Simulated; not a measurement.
# Bi2O2C2, PBE: a self-consistent calculation at fixed positions

Program: an electronic-structure code (development build), plane waves with its own PAW datasets. The cell is a known structure type with other elements put in, then strained and with its atoms displaced. It was generated, and needn't be a real material.

## Input

Lengths are in Å, energies in eV and positions fractional. Keys for the starting density, mixing and convergence are left out.

```yaml
crystal:
  lattice:
    - [3.41719, -0.015896, -0.005328]
    - [-0.015896, 3.433221, 0.007577]
    - [-0.010081, 0.014336, 6.511559]
  atoms:
    - { symbol: Bi, position: [0.236653, 0.284402, 0.172273] }
    - { symbol: Bi, position: [0.736553, 0.723467, 0.818169] }
    - { symbol: O, position: [0.168507, 0.7624, 0.0162] }
    - { symbol: O, position: [0.75093, 0.228423, 0.01704] }
    - { symbol: C, position: [0.253611, 0.285626, 0.608111] }
    - { symbol: C, position: [0.793146, 0.774059, 0.348207] }
kpoints:
  mp_grid: { grid: [5, 5, 3], shift: [0.5, 0.5, 0.0] }
magnetization:
  spin_polarized: false
scf:
  occupations: { method: fermi_dirac }
  lower_state_search: "off"
hamiltonian:
  pseudopotentials: { kind: paw }
  xc: pbe
basis:
  ecutwfc: 420
```

## Result

- Free energy: -26412.2508 eV per cell, -4402.0418 eV per atom (its zero depends on the PAW datasets)
- Energy extrapolated to zero smearing: -26412.1892 eV per cell
- Valence electrons: 50
- k-points at the start of the run: 38
- Spin: not polarised

Electrons near each atom are the smooth valence density's integral over a sphere (radii in Å: Bi 1.40, O 0.95, C 1.06). The spheres may overlap, only waves up to 11 Å⁻¹ are summed, and the values aren't ionic charges.

| Atom | Electrons |
|---|---|
| Bi 1 | 13.54 |
| Bi 2 | 13.14 |
| O 3 | 6.04 |
| O 4 | 6.02 |
| C 5 | 3.16 |
| C 6 | 3.21 |

Long-wave Fourier components of the smooth valence density, as its integral over the cell times exp(-iG·r), in electrons:

| h k l | d, Å | Re | Im |
|---|---|---|---|
| 0 0 1 | 6.511 | 17.5 | -1.52 |
| 0 1 0 | 3.433 | -2.55 | 0.14 |
| 1 0 0 | 3.417 | 2.97 | 0.52 |
| 0 0 2 | 3.256 | -1.59 | -2.61 |
| 0 1 1 | 3.042 | -11.0 | -0.30 |
| 0 1 -1 | 3.031 | 10.6 | 0.49 |
| 1 0 -1 | 3.030 | 12.8 | 2.64 |
| 1 0 1 | 3.022 | -8.93 | -1.30 |
| 1 -1 0 | 2.433 | 8.05 | -0.18 |
| 1 1 0 | 2.411 | -7.52 | 2.47 |
| 0 1 2 | 2.368 | -10.1 | -0.68 |
| 1 0 -2 | 2.361 | 13.7 | -0.17 |
| 0 1 -2 | 2.357 | 14.0 | -2.06 |
| 1 0 2 | 2.353 | -10.2 | -1.64 |

This state isn't known to be the ground state.
